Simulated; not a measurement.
# Fe2Cl4, a composed functional: a self-consistent calculation at fixed positions

Program: an electronic-structure code (development build), plane waves with its own PAW datasets. The cell is strained, with displaced atoms. It was generated, and needn't be a real material. It carries a charge of +2 e.

## Input

Lengths are in Å, energies in eV and positions fractional. Keys for the starting density, mixing and convergence are left out.

```yaml
crystal:
  lattice:
    - [5.370554, 3.084997, -0.089898]
    - [-1.828833, 3.151938, 0.015262]
    - [-0.084113, -0.020371, 5.896412]
  atoms:
    - { symbol: Fe, position: [0.017001, 0.970155, 0.018915] }
    - { symbol: Fe, position: [0.490862, 0.487754, 0.005024] }
    - { symbol: Cl, position: [0.184078, 0.439349, 0.265915] }
    - { symbol: Cl, position: [0.654752, 0.973681, 0.230722] }
    - { symbol: Cl, position: [0.32472, 0.984142, 0.757603] }
    - { symbol: Cl, position: [0.832707, 0.474255, 0.774137] }
kpoints:
  mp_grid: { grid: [3, 5, 3], shift: [0.0, 0.0, 0.0] }
magnetization:
  spin_polarized: false
scf:
  occupations: { method: fermi_dirac }
  lower_state_search: "off"
hamiltonian:
  pseudopotentials: { kind: paw }
  xc: { exchange: { b88: 0.1, rpbe: 0.9 }, correlation: pbe }
total_charge: 2
basis:
  ecutwfc: 420
```

## Result

- Free energy: -13314.9223 eV per cell, -2219.1537 eV per atom (its zero depends on the PAW datasets)
- Energy extrapolated to zero smearing: -13314.7126 eV per cell
- Valence electrons: 58
- k-points at the start of the run: 23
- Spin: not polarised

Electrons near each atom are the smooth valence density's integral over a sphere (radii in Å: Fe 1.40, Cl 1.28). The spheres may overlap, only waves up to 11 Å⁻¹ are summed, and the values aren't ionic charges.

| Atom | Electrons |
|---|---|
| Fe 1 | 14.85 |
| Fe 2 | 14.96 |
| Cl 3 | 5.96 |
| Cl 4 | 5.96 |
| Cl 5 | 5.96 |
| Cl 6 | 5.93 |

Long-wave Fourier components of the smooth valence density, as the integral over the cell of the density times exp(-iG·r), in electrons:

| h k l | d, Å | Re | Im |
|---|---|---|---|
| 1 0 0 | 6.192 | -0.75 | -3.00 |
| 0 0 1 | 5.894 | 29.6 | -2.13 |
| 1 0 -1 | 4.331 | 0.06 | -0.65 |
| 1 0 1 | 4.210 | -0.90 | -0.96 |
| 0 1 0 | 3.644 | 0.10 | 0.21 |
| 1 -1 0 | 3.146 | 16.7 | -2.52 |
| 1 1 0 | 3.135 | 15.3 | 0.85 |
| 0 1 1 | 3.111 | -0.16 | 0.27 |
| 2 0 0 | 3.096 | 15.0 | -1.12 |
| 0 1 -1 | 3.088 | 0.45 | 2.42 |
| 0 0 2 | 2.947 | 9.20 | -2.18 |
| 1 -1 -1 | 2.801 | 10.2 | -0.01 |
| 1 1 -1 | 2.776 | 11.0 | 1.26 |
| 2 0 -1 | 2.774 | 31.0 | 1.10 |

This state isn't known to be the ground state. Spin polarisation was switched off, and a magnetic state may lie much lower.
